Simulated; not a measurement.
# Sb2Al4Zn5, r2SCAN: a self-consistent calculation at fixed positions

Program: an electronic-structure code (development build), plane waves with its own PAW datasets. The cell is a known structure type with other elements put in, at an estimated volume. It was generated, and needn't be a real material.

## Input

Lengths are in Å, energies in eV and positions fractional. Keys for the starting density, mixing and convergence are left out.

```yaml
crystal:
  lattice:
    - [3.7734, 0.0, 0.0]
    - [-1.8867, 3.267872, 0.0]
    - [-1.8867, 1.089291, 15.505486]
  atoms:
    - { symbol: Sb, position: [0.6298, 0.3702, 0.8894] }
    - { symbol: Al, position: [0.1752, 0.8248, 0.5256] }
    - { symbol: Al, position: [0.352, 0.648, 0.056] }
    - { symbol: Zn, position: [0.0, 0.0, 0.0] }
    - { symbol: Zn, position: [0.266, 0.734, 0.798] }
    - { symbol: Al, position: [0.0696, 0.9304, 0.2088] }
    - { symbol: Sb, position: [0.8984, 0.1016, 0.6952] }
    - { symbol: Zn, position: [0.5303, 0.4697, 0.5909] }
    - { symbol: Zn, position: [0.3993, 0.6007, 0.1979] }
    - { symbol: Al, position: [0.4502, 0.5498, 0.3506] }
    - { symbol: Zn, position: [0.1283, 0.8717, 0.3849] }
kpoints:
  mp_grid: { grid: [6, 6, 2], shift: [0.0, 0.0, 0.5] }
magnetization:
  spin_polarized: false
scf:
  occupations: { method: methfessel_paxton, width: 0.2022 }
  lower_state_search: "off"
hamiltonian:
  pseudopotentials: { kind: paw }
  xc: r2scan
basis:
  ecutwfc: 500
```

## Result

- Free energy: -31780.9584 eV per cell, -2889.1780 eV per atom (its zero depends on the PAW datasets)
- Energy extrapolated to zero smearing: -31780.9524 eV per cell
- Valence electrons: 102
- k-points at the start of the run: 21
- Spin: not polarised

Electrons near each atom are the smooth valence density's integral over a sphere (radii in Å: Sb 1.40, Al 1.40, Zn 1.40). The spheres may overlap, only waves up to 11 Å⁻¹ are summed, and the values aren't ionic charges.

| Atom | Electrons |
|---|---|
| Sb 1 | 13.28 |
| Al 2 | 2.27 |
| Al 3 | 2.38 |
| Zn 4 | 11.73 |
| Zn 5 | 11.62 |
| Al 6 | 2.56 |
| Sb 7 | 13.25 |
| Zn 8 | 11.69 |
| Zn 9 | 12.20 |
| Al 10 | 2.45 |
| Zn 11 | 11.96 |

Long-wave Fourier components of the smooth valence density, as its integral over the cell times exp(-iG·r), in electrons:

| h k l | d, Å | Re | Im |
|---|---|---|---|
| 0 0 1 | 15.505 | 5.54 | 16.3 |
| 0 0 2 | 7.753 | -7.69 | 4.01 |
| 0 0 3 | 5.168 | 5.12 | 5.41 |
| 0 0 4 | 3.876 | -7.29 | 8.28 |
| 0 1 0 | 3.260 | -0.78 | 7.77 |
| 1 0 0 | 3.260 | -0.78 | -7.77 |
| 1 -1 -1 | 3.260 | -0.78 | 7.77 |
| 0 1 1 | 3.236 | 13.1 | -2.29 |
| 1 0 -1 | 3.236 | 13.1 | 2.29 |
| 1 -1 0 | 3.236 | 13.2 | -2.29 |
| 0 1 -1 | 3.146 | -10.2 | -2.75 |
| 1 0 1 | 3.146 | -10.2 | 2.75 |
| 1 -1 -2 | 3.146 | -10.2 | -2.76 |
| 0 0 5 | 3.101 | 24.1 | 3.33 |

This state isn't known to be the ground state.
